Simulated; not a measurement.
# Na3SO4FCa2Si4, r2SCAN: a self-consistent calculation at fixed positions

Program: an electronic-structure code (development build), plane waves with its own PAW datasets. The cell is a stack of two films. It was generated, and needn't be a real material.

## Input

Lengths are in Å, energies in eV and positions fractional. Keys for the starting density, mixing and convergence are left out.

```yaml
crystal:
  lattice:
    - [4.434461, 0.02351, -0.031012]
    - [-0.104777, -5.094229, 0.112518]
    - [-0.083024, -0.259553, 11.992668]
  atoms:
    - { symbol: Na, position: [0.722308, 0.080518, 0.073831] }
    - { symbol: Na, position: [0.690023, 0.56521, 0.296673] }
    - { symbol: Na, position: [0.203785, 0.072194, 0.293034] }
    - { symbol: S, position: [0.695948, 0.061438, 0.291036] }
    - { symbol: O, position: [0.522239, 0.888138, 0.21579] }
    - { symbol: O, position: [0.869424, 0.242829, 0.220316] }
    - { symbol: O, position: [0.861601, 0.888761, 0.37149] }
    - { symbol: O, position: [0.519232, 0.241341, 0.369171] }
    - { symbol: F, position: [0.203758, 0.576869, 0.074391] }
    - { symbol: Ca, position: [0.795571, 0.302432, 0.672632] }
    - { symbol: Ca, position: [0.290296, 0.300446, 0.940176] }
    - { symbol: Si, position: [0.288526, 0.691923, 0.583512] }
    - { symbol: Si, position: [0.78934, 0.696995, 0.851823] }
    - { symbol: Si, position: [0.808568, 0.894593, 0.499425] }
    - { symbol: Si, position: [0.290138, 0.902227, 0.762091] }
kpoints:
  mp_grid: { grid: [4, 4, 2], shift: [0.0, 0.5, 0.5] }
magnetization:
  spin_polarized: false
scf:
  occupations: { method: fermi_dirac }
  lower_state_search: "off"
hamiltonian:
  pseudopotentials: { kind: paw }
  xc: r2scan
basis:
  ecutwfc: 500
```

## Result

- Free energy: -14649.6315 eV per cell, -976.6421 eV per atom (its zero depends on the PAW datasets)
- Energy extrapolated to zero smearing: -14649.5785 eV per cell
- Valence electrons: 100
- k-points at the start of the run: 16
- Spin: not polarised

Electrons near each atom are the smooth valence density's integral over a sphere (radii in Å: Na 1.40, S 1.32, O 0.95, F 0.96, Ca 1.40, Si 1.40). The spheres may overlap, only waves up to 11 Å⁻¹ are summed, and the values aren't ionic charges.

| Atom | Electrons |
|---|---|
| Na 1 | 8.58 |
| Na 2 | 9.13 |
| Na 3 | 9.94 |
| S 4 | 10.23 |
| O 5 | 6.01 |
| O 6 | 6.09 |
| O 7 | 6.26 |
| O 8 | 5.90 |
| F 9 | 6.68 |
| Ca 10 | 8.38 |
| Ca 11 | 8.44 |
| Si 12 | 3.15 |
| Si 13 | 3.03 |
| Si 14 | 4.52 |
| Si 15 | 3.17 |

Long-wave Fourier components of the smooth valence density, as its integral over the cell times exp(-iG·r), in electrons:

| h k l | d, Å | Re | Im |
|---|---|---|---|
| 0 0 1 | 11.983 | 1.94 | -28.7 |
| 0 0 2 | 5.992 | -17.5 | 5.27 |
| 0 1 0 | 5.090 | 10.8 | -13.2 |
| 0 1 1 | 4.760 | -5.38 | -17.4 |
| 0 1 -1 | 4.613 | -3.66 | 9.02 |
| 1 0 0 | 4.433 | -4.39 | 13.6 |
| 1 0 -1 | 4.175 | -9.88 | -15.6 |
| 1 0 1 | 4.140 | 8.37 | -5.20 |
| 0 0 3 | 3.994 | 22.9 | 7.08 |
| 0 1 2 | 3.965 | -6.33 | 6.11 |
| 0 1 -2 | 3.799 | -6.86 | -1.03 |
| 1 0 -2 | 3.586 | -1.53 | -7.30 |
| 1 0 2 | 3.542 | 5.00 | -15.7 |
| 1 -1 0 | 3.386 | -3.30 | 4.72 |

This state isn't known to be the ground state.
